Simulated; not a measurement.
# H4O4Pb4Br4, a composed functional: a self-consistent calculation at fixed positions

Program: an electronic-structure code (development build), plane waves with its own PAW datasets. The cell is a known structure type with other elements put in, at an estimated volume, with no exact symmetry. It was generated, and needn't be a real material.

## Input

Lengths are in Å, energies in eV and positions fractional. Keys for the starting density, mixing and convergence are left out.

```yaml
crystal:
  lattice:
    - [7.54742162, -0.24593066, -0.1333718]
    - [-0.13603518, 3.86649441, -0.04268925]
    - [-0.18084131, -0.10464283, 10.34590298]
  atoms:
    - { symbol: H, position: [0.298683, 0.253955, 0.375658] }
    - { symbol: H, position: [0.196112, 0.721356, 0.890871] }
    - { symbol: H, position: [0.799807, 0.248138, 0.123772] }
    - { symbol: H, position: [0.695434, 0.74615, 0.616343] }
    - { symbol: O, position: [0.369803, 0.249809, 0.458682] }
    - { symbol: O, position: [0.122201, 0.735603, 0.958548] }
    - { symbol: O, position: [0.875232, 0.235376, 0.038007] }
    - { symbol: O, position: [0.629341, 0.73928, 0.536299] }
    - { symbol: Pb, position: [0.192688, 0.244167, 0.090002] }
    - { symbol: Pb, position: [0.302472, 0.737608, 0.580618] }
    - { symbol: Pb, position: [0.690497, 0.257756, 0.416229] }
    - { symbol: Pb, position: [0.807198, 0.770258, 0.920879] }
    - { symbol: Br, position: [0.054853, 0.743908, 0.319656] }
    - { symbol: Br, position: [0.440412, 0.25616, 0.820307] }
    - { symbol: Br, position: [0.558499, 0.741884, 0.17688] }
    - { symbol: Br, position: [0.939853, 0.259883, 0.680712] }
kpoints:
  mp_grid: { grid: [3, 5, 2], shift: [0.5, 0.0, 0.0] }
magnetization:
  spin_polarized: false
scf:
  occupations: { method: fermi_dirac }
  lower_state_search: "off"
hamiltonian:
  pseudopotentials: { kind: paw }
  xc: { exchange: rpw86, correlation: lda }
basis:
  ecutwfc: 420
```

## Result

- Free energy: -62177.9483 eV per cell, -3886.1218 eV per atom (its zero depends on the PAW datasets)
- Energy extrapolated to zero smearing: -62177.9483 eV per cell
- Valence electrons: 112
- k-points at the start of the run: 16
- Spin: not polarised

Electrons near each atom are the smooth valence density's integral over a sphere (radii in Å: H 0.66, O 0.95, Pb 1.40, Br 1.40). The spheres may overlap, only waves up to 11 Å⁻¹ are summed, and the values aren't ionic charges.

| Atom | Electrons |
|---|---|
| H 1 | 0.99 |
| H 2 | 1.21 |
| H 3 | 0.82 |
| H 4 | 1.10 |
| O 5 | 5.84 |
| O 6 | 5.92 |
| O 7 | 5.81 |
| O 8 | 5.89 |
| Pb 9 | 11.83 |
| Pb 10 | 11.83 |
| Pb 11 | 11.86 |
| Pb 12 | 11.90 |
| Br 13 | 6.11 |
| Br 14 | 6.10 |
| Br 15 | 6.11 |
| Br 16 | 6.10 |

Long-wave Fourier components of the smooth valence density, as its integral over the cell times exp(-iG·r), in electrons:

| h k l | d, Å | Re | Im |
|---|---|---|---|
| 0 0 1 | 10.339 | -0.04 | -1.04 |
| 1 0 0 | 7.530 | 0.54 | 0.02 |
| 1 0 -1 | 6.195 | 21.1 | 0.39 |
| 1 0 1 | 5.985 | 20.5 | 0.76 |
| 0 0 2 | 5.170 | 27.9 | -0.05 |
| 1 0 -2 | 4.336 | 17.1 | 1.34 |
| 1 0 2 | 4.192 | -16.9 | 0.34 |
| 0 1 0 | 3.859 | -0.96 | -0.07 |
| 2 0 0 | 3.765 | -17.7 | -0.48 |
| 0 1 -1 | 3.643 | 12.5 | 0.41 |
| 0 1 1 | 3.589 | -7.62 | 0.01 |
| 2 0 -1 | 3.580 | 15.8 | 0.34 |
| 1 -1 0 | 3.534 | 1.30 | 0.95 |
| 2 0 1 | 3.497 | -13.3 | 0.80 |

This state isn't known to be the ground state.
